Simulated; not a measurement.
# NiBaTe2O5, a composed functional +U: a self-consistent calculation at fixed positions

Program: an electronic-structure code (development build), plane waves with its own PAW datasets. The cell is a known structure type with other elements put in, then strained and with its atoms displaced. It was generated, and needn't be a real material.

## Input

Lengths are in Å, energies in eV and positions fractional. Keys for the starting density, mixing and convergence are left out.

```yaml
crystal:
  lattice:
    - [-0.001889, 6.052383, -0.036175]
    - [3.849532, -0.001232, 0.021931]
    - [1.890757, 3.061149, -5.849722]
  atoms:
    - { symbol: Ni, position: [0.489437, 0.488686, 0.001811] }
    - { symbol: Ba, position: [0.995719, 0.007849, 0.996751] }
    - { symbol: Te, position: [0.72124, 0.20894, 0.595487] }
    - { symbol: Te, position: [0.294595, 0.790441, 0.399264] }
    - { symbol: O, position: [0.088531, 0.324762, 0.342946] }
    - { symbol: O, position: [0.560704, 0.306878, 0.330015] }
    - { symbol: O, position: [0.898377, 0.659394, 0.668715] }
    - { symbol: O, position: [0.430454, 0.673667, 0.641529] }
    - { symbol: O, position: [0.501463, 0.018092, 0.995955] }
kpoints:
  mp_grid: { grid: [4, 5, 3], shift: [0.5, 0.5, 0.5] }
magnetization:
  spin_polarized: false
scf:
  occupations: { method: fermi_dirac }
  lower_state_search: "off"
hamiltonian:
  pseudopotentials: { kind: paw }
  xc: { exchange: slater, correlation: pbe }
  hubbard:
    projectors: all-electron-ortho-atomic
    sites: [{ species: Ni, l: d, u_eff: 5.28 }]
basis:
  ecutwfc: 420
```

## Result

- Free energy: -27725.0418 eV per cell, -3080.5602 eV per atom (its zero depends on the PAW datasets)
- Energy extrapolated to zero smearing: -27724.9866 eV per cell
- Valence electrons: 90
- k-points at the start of the run: 30
- Spin: not polarised

Electrons near each atom are the smooth valence density's integral over a sphere (radii in Å: Ni 1.38, Ba 1.40, Te 1.40, O 0.95). The spheres may overlap, only waves up to 11 Å⁻¹ are summed, and the values aren't ionic charges.

| Atom | Electrons |
|---|---|
| Ni 1 | 17.89 |
| Ba 2 | 7.27 |
| Te 3 | 13.93 |
| Te 4 | 13.93 |
| O 5 | 5.54 |
| O 6 | 5.44 |
| O 7 | 5.49 |
| O 8 | 5.48 |
| O 9 | 5.60 |

Eigenvalues of the Hubbard occupation matrices (for one spin):

- Ni 1 3d: 0.57 0.96 0.97 0.97 0.98

Long-wave Fourier components of the smooth valence density, as its integral over the cell times exp(-iG·r), in electrons:

| h k l | d, Å | Re | Im |
|---|---|---|---|
| 0 0 1 | 5.842 | -4.56 | -0.60 |
| 1 0 1 | 5.401 | -25.7 | 0.69 |
| 1 0 0 | 5.348 | -22.1 | -0.46 |
| 0 1 0 | 3.668 | -8.74 | -2.33 |
| 0 1 1 | 3.644 | -7.70 | -2.16 |
| 1 0 2 | 3.293 | 2.76 | -0.84 |
| 1 0 -1 | 3.257 | 2.04 | -1.93 |
| 1 -1 0 | 3.249 | -5.46 | 0.75 |
| 1 1 1 | 3.247 | -3.99 | 3.08 |
| 2 0 1 | 3.026 | 22.1 | -1.20 |
| 0 0 2 | 2.921 | 19.7 | -0.05 |
| 1 -1 1 | 2.859 | 26.1 | -1.67 |
| 1 1 0 | 2.842 | 26.2 | 1.43 |
| 1 1 2 | 2.834 | 24.3 | -0.19 |

This state isn't known to be the ground state.
